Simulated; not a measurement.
# Bi2Cd2I2Se4, a composed functional: a self-consistent calculation at fixed positions

Program: an electronic-structure code (development build), plane waves with its own PAW datasets. The cell is strained, with displaced atoms. It was generated, and needn't be a real material.

## Input

Lengths are in Å, energies in eV and positions fractional. Keys for the starting density, mixing and convergence are left out.

```yaml
crystal:
  lattice:
    - [0.000862, 4.351378, 0.022285]
    - [6.850101, -2.174285, -0.011226]
    - [0.157157, -0.054147, -10.602131]
  atoms:
    - { symbol: Bi, position: [0.292153, 0.578352, 0.309691] }
    - { symbol: Bi, position: [0.719822, 0.422628, 0.679047] }
    - { symbol: Cd, position: [0.989448, 0.006367, 0.493103] }
    - { symbol: Cd, position: [0.017186, 0.992573, 0.007907] }
    - { symbol: I, position: [0.351664, 0.707078, 0.932835] }
    - { symbol: I, position: [0.62473, 0.263048, 0.07344] }
    - { symbol: Se, position: [0.917113, 0.847635, 0.250189] }
    - { symbol: Se, position: [0.088036, 0.16366, 0.739418] }
    - { symbol: Se, position: [0.337826, 0.71436, 0.559043] }
    - { symbol: Se, position: [0.641454, 0.287239, 0.443569] }
kpoints:
  mp_grid: { grid: [4, 3, 2], shift: [0.5, 0.0, 0.5] }
magnetization:
  spin_polarized: false
scf:
  occupations: { method: cold, width: 0.0186 }
  lower_state_search: "off"
hamiltonian:
  pseudopotentials: { kind: paw }
  xc: { exchange: slater, correlation: pbe }
basis:
  ecutwfc: 420
```

## Result

- Free energy: -76075.4455 eV per cell, -7607.5445 eV per atom (its zero depends on the PAW datasets)
- Energy extrapolated to zero smearing: -76075.4455 eV per cell
- Valence electrons: 168
- k-points at the start of the run: 12
- Spin: not polarised

Electrons near each atom are the smooth valence density's integral over a sphere (radii in Å: Bi 1.40, Cd 1.40, I 1.40, Se 1.40). The spheres may overlap, only waves up to 11 Å⁻¹ are summed, and the values aren't ionic charges.

| Atom | Electrons |
|---|---|
| Bi 1 | 12.57 |
| Bi 2 | 12.63 |
| Cd 3 | 18.53 |
| Cd 4 | 18.58 |
| I 5 | 14.99 |
| I 6 | 15.00 |
| Se 7 | 14.85 |
| Se 8 | 14.83 |
| Se 9 | 14.81 |
| Se 10 | 14.87 |

Long-wave Fourier components of the smooth valence density, as its integral over the cell times exp(-iG·r), in electrons:

| h k l | d, Å | Re | Im |
|---|---|---|---|
| 0 0 1 | 10.602 | -11.8 | -2.53 |
| 0 1 0 | 6.850 | 17.9 | -0.84 |
| 0 1 1 | 5.793 | 21.7 | -0.76 |
| 0 1 -1 | 5.715 | -2.77 | 5.80 |
| 0 0 2 | 5.301 | 29.5 | -4.21 |
| 0 1 2 | 4.223 | 11.7 | -1.66 |
| 0 1 -2 | 4.162 | 33.7 | 2.10 |
| 1 0 0 | 4.148 | 17.7 | -3.03 |
| 1 -1 0 | 4.146 | 16.3 | -1.02 |
| 1 -1 -1 | 3.880 | 11.1 | 0.06 |
| 1 0 -1 | 3.869 | -10.3 | -3.63 |
| 1 0 1 | 3.856 | 10.4 | -3.04 |
| 1 -1 1 | 3.843 | -5.69 | -4.58 |
| 0 0 3 | 3.534 | 13.9 | -2.13 |

This state isn't known to be the ground state.
